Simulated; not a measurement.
# Ca4Cd2As4, PBE: a self-consistent calculation at fixed positions

Program: an electronic-structure code (development build), plane waves with its own PAW datasets. The cell is a slab in vacuum. It was generated, and needn't be a real material.

## Input

Lengths are in Å, energies in eV and positions fractional. Keys for the starting density, mixing and convergence are left out.

```yaml
crystal:
  lattice:
    - [8.573539, 0.0, 0.0]
    - [-1.045453, -4.155, 0.0]
    - [0.0, 0.0, 22.68378338]
  atoms:
    - { symbol: Ca, position: [0.360681, 0.729476, 0.5267336] }
    - { symbol: Ca, position: [0.594677, 0.308188, 0.37471703] }
    - { symbol: Ca, position: [0.072877, 0.54574, 0.62528297] }
    - { symbol: Ca, position: [0.918597, 0.496086, 0.47488323] }
    - { symbol: Cd, position: [0.793197, 0.937308, 0.57953688] }
    - { symbol: Cd, position: [0.175234, 0.081103, 0.43186228] }
    - { symbol: As, position: [0.864976, 0.941787, 0.39496678] }
    - { symbol: As, position: [0.116034, 0.082758, 0.55296926] }
    - { symbol: As, position: [0.365553, 0.665669, 0.39027367] }
    - { symbol: As, position: [0.651864, 0.360429, 0.56186944] }
kpoints:
  mp_grid: { grid: [2, 4, 1], shift: [0.5, 0.0, 0.0] }
magnetization:
  spin_polarized: false
scf:
  occupations: { method: fermi_dirac }
hamiltonian:
  pseudopotentials: { kind: paw }
  xc: pbe
efield:
  axis: 3
  dipole_correction: true
  amplitude: 0.291
basis:
  ecutwfc: 420
```

## Result

- Free energy: -43205.3299 eV per cell, -4320.5330 eV per atom (its zero depends on the PAW datasets)
- Energy extrapolated to zero smearing: -43205.2491 eV per cell
- Valence electrons: 140
- k-points at the start of the run: 4
- Spin: not polarised

Electrons near each atom are the smooth valence density's integral over a sphere (radii in Å: Ca 1.40, Cd 1.40, As 1.40). The spheres may overlap, only waves up to 11 Å⁻¹ are summed, and the values aren't ionic charges.

| Atom | Electrons |
|---|---|
| Ca 1 | 8.40 |
| Ca 2 | 8.40 |
| Ca 3 | 8.51 |
| Ca 4 | 8.55 |
| Cd 5 | 18.92 |
| Cd 6 | 18.76 |
| As 7 | 14.01 |
| As 8 | 14.22 |
| As 9 | 13.98 |
| As 10 | 14.13 |

Long-wave Fourier components of the smooth valence density, as the integral over the cell of the density times exp(-iG·r), in electrons:

| h k l | d, Å | Re | Im |
|---|---|---|---|
| 0 0 1 | 22.684 | -120 | -6.90 |
| 0 0 2 | 11.342 | 69.3 | 7.51 |
| 1 0 0 | 8.314 | 18.6 | 2.23 |
| 1 0 1 | 7.806 | -26.2 | 6.75 |
| 1 0 -1 | 7.806 | -7.97 | -8.90 |
| 0 0 3 | 7.561 | -10.5 | 0.42 |
| 1 0 2 | 6.706 | 30.3 | -11.1 |
| 1 0 -2 | 6.706 | -4.58 | 7.29 |
| 0 0 4 | 5.671 | -34.0 | -13.7 |
| 1 0 3 | 5.594 | -30.3 | 7.86 |
| 1 0 -3 | 5.594 | 16.4 | 3.23 |
| 1 0 4 | 4.685 | 25.1 | 0.54 |
| 1 0 -4 | 4.685 | -23.8 | -17.3 |
| 0 0 5 | 4.537 | 52.6 | 25.9 |

This state isn't known to be the ground state.
